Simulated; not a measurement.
# B2Ag2Br2O2, r2SCAN: a self-consistent calculation at fixed positions

Program: an electronic-structure code (development build), plane waves with its own PAW datasets. The cell is a known structure type with other elements put in, then strained and with its atoms displaced. It was generated, and needn't be a real material.

## Input

Lengths are in Å, energies in eV and positions fractional. Keys for the starting density, mixing and convergence are left out.

```yaml
crystal:
  lattice:
    - [3.580323, 0.026421, 0.020511]
    - [0.026421, 3.55889, -0.029599]
    - [0.057035, -0.082305, 9.884878]
  atoms:
    - { symbol: B, position: [0.307907, 0.264894, 0.8756] }
    - { symbol: B, position: [0.733486, 0.751461, 0.129211] }
    - { symbol: Ag, position: [0.222516, 0.17792, 0.338172] }
    - { symbol: Ag, position: [0.857503, 0.761266, 0.673799] }
    - { symbol: Br, position: [0.255558, 0.280749, 0.600462] }
    - { symbol: Br, position: [0.830533, 0.735841, 0.39866] }
    - { symbol: O, position: [0.788566, 0.316863, 0.000615] }
    - { symbol: O, position: [0.263347, 0.841538, 0.999014] }
kpoints:
  mp_grid: { grid: [5, 5, 2], shift: [0.5, 0.5, 0.0] }
magnetization:
  spin_polarized: false
scf:
  occupations: { method: fermi_dirac }
  lower_state_search: "off"
hamiltonian:
  pseudopotentials: { kind: paw }
  xc: r2scan
basis:
  ecutwfc: 500
```

## Result

- Free energy: -22229.0616 eV per cell, -2778.6327 eV per atom (its zero depends on the PAW datasets)
- Energy extrapolated to zero smearing: -22228.9996 eV per cell
- Valence electrons: 70
- k-points at the start of the run: 26
- Spin: not polarised

Electrons near each atom are the smooth valence density's integral over a sphere (radii in Å: B 1.15, Ag 1.40, Br 1.40, O 0.95). The spheres may overlap, only waves up to 11 Å⁻¹ are summed, and the values aren't ionic charges.

| Atom | Electrons |
|---|---|
| B 1 | 1.95 |
| B 2 | 1.93 |
| Ag 3 | 18.34 |
| Ag 4 | 18.21 |
| Br 5 | 6.46 |
| Br 6 | 6.56 |
| O 7 | 5.37 |
| O 8 | 5.37 |

Long-wave Fourier components of the smooth valence density, as its integral over the cell times exp(-iG·r), in electrons:

| h k l | d, Å | Re | Im |
|---|---|---|---|
| 0 0 1 | 9.883 | -12.7 | 0.60 |
| 0 0 2 | 4.942 | -2.67 | 1.27 |
| 1 0 0 | 3.580 | 13.0 | -3.38 |
| 0 1 0 | 3.558 | 6.66 | 1.12 |
| 1 0 1 | 3.378 | -21.2 | 6.69 |
| 0 1 -1 | 3.366 | 14.2 | 4.35 |
| 1 0 -1 | 3.353 | 8.88 | -1.83 |
| 0 1 1 | 3.330 | -18.7 | -4.76 |
| 0 0 3 | 3.294 | 36.3 | -2.88 |
| 1 0 2 | 2.915 | 11.7 | -3.78 |
| 0 1 -2 | 2.911 | -19.5 | -6.83 |
| 1 0 -2 | 2.883 | -20.3 | 2.93 |
| 0 1 2 | 2.865 | 14.3 | 1.73 |
| 1 1 0 | 2.543 | -16.2 | -2.21 |

This state isn't known to be the ground state.
